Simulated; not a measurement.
# LuSb3, a composed functional: a self-consistent calculation at fixed positions

Program: an electronic-structure code (development build), plane waves with its own PAW datasets. The cell is a known structure type with other elements put in, then strained and with its atoms displaced. It was generated, and needn't be a real material.

## Input

Lengths are in Å, energies in eV and positions fractional. Keys for the starting density, mixing and convergence are left out.

```yaml
crystal:
  lattice:
    - [4.764852, -0.01194, 0.005706]
    - [-0.01194, 4.719332, 0.004592]
    - [0.005706, 0.004592, 4.765965]
  atoms:
    - { symbol: Lu, position: [0.986256, 0.023113, 0.972394] }
    - { symbol: Sb, position: [0.963065, 0.523055, 0.496256] }
    - { symbol: Sb, position: [0.46637, 0.017896, 0.424977] }
    - { symbol: Sb, position: [0.484615, 0.520657, 0.923225] }
kpoints:
  mp_grid: { grid: [2, 2, 2], shift: [0, 0, 0] }
magnetization:
  spin_polarized: false
scf:
  occupations: { method: fermi_dirac, width: 0.0669 }
hamiltonian:
  pseudopotentials: { kind: paw }
  xc: { preset: r2scan0, exx: 0.11 }
basis:
  ecutwfc: 500
```

## Result

The hybrid ran on the mesh above. Its free energy and density were then corrected to a 4×4×4 mesh, by adding the change that an r2SCAN run showed between the two meshes.

- Free energy: -34239.8338 eV per cell, -8559.9585 eV per atom (its zero depends on the PAW datasets)
- Valence electrons: 70
- k-points at the start of the run: 8
- Spin: not polarised

Electrons near each atom are the smooth valence density's integral over a sphere (radii in Å: Lu 1.40, Sb 1.40). The spheres may overlap, only waves up to 11 Å⁻¹ are summed, and the values aren't ionic charges.

| Atom | Electrons |
|---|---|
| Lu 1 | 22.71 |
| Sb 2 | 13.06 |
| Sb 3 | 13.08 |
| Sb 4 | 13.04 |

Long-wave Fourier components of the smooth valence density, as its integral over the cell times exp(-iG·r), in electrons:

| h k l | d, Å | Re | Im |
|---|---|---|---|
| 0 0 1 | 4.766 | 8.69 | 3.42 |
| 1 0 0 | 4.765 | 9.01 | 0.89 |
| 0 1 0 | 4.719 | 9.03 | -1.12 |
| 1 0 1 | 3.374 | 7.58 | 3.02 |
| 1 0 -1 | 3.366 | 8.98 | -2.45 |
| 1 -1 0 | 3.361 | 8.85 | -0.34 |
| 0 1 1 | 3.357 | 9.54 | -7.43 |
| 0 1 -1 | 3.350 | 10.7 | 3.62 |
| 1 1 0 | 3.345 | 8.41 | -3.19 |
| 1 -1 1 | 2.747 | 34.4 | 20.7 |
| 1 -1 -1 | 2.747 | 39.9 | 0.50 |
| 1 1 1 | 2.742 | 38.5 | 10.7 |
| 1 1 -1 | 2.734 | 38.5 | -10.2 |
| 0 0 2 | 2.383 | 29.1 | 16.9 |

This state isn't known to be the ground state.
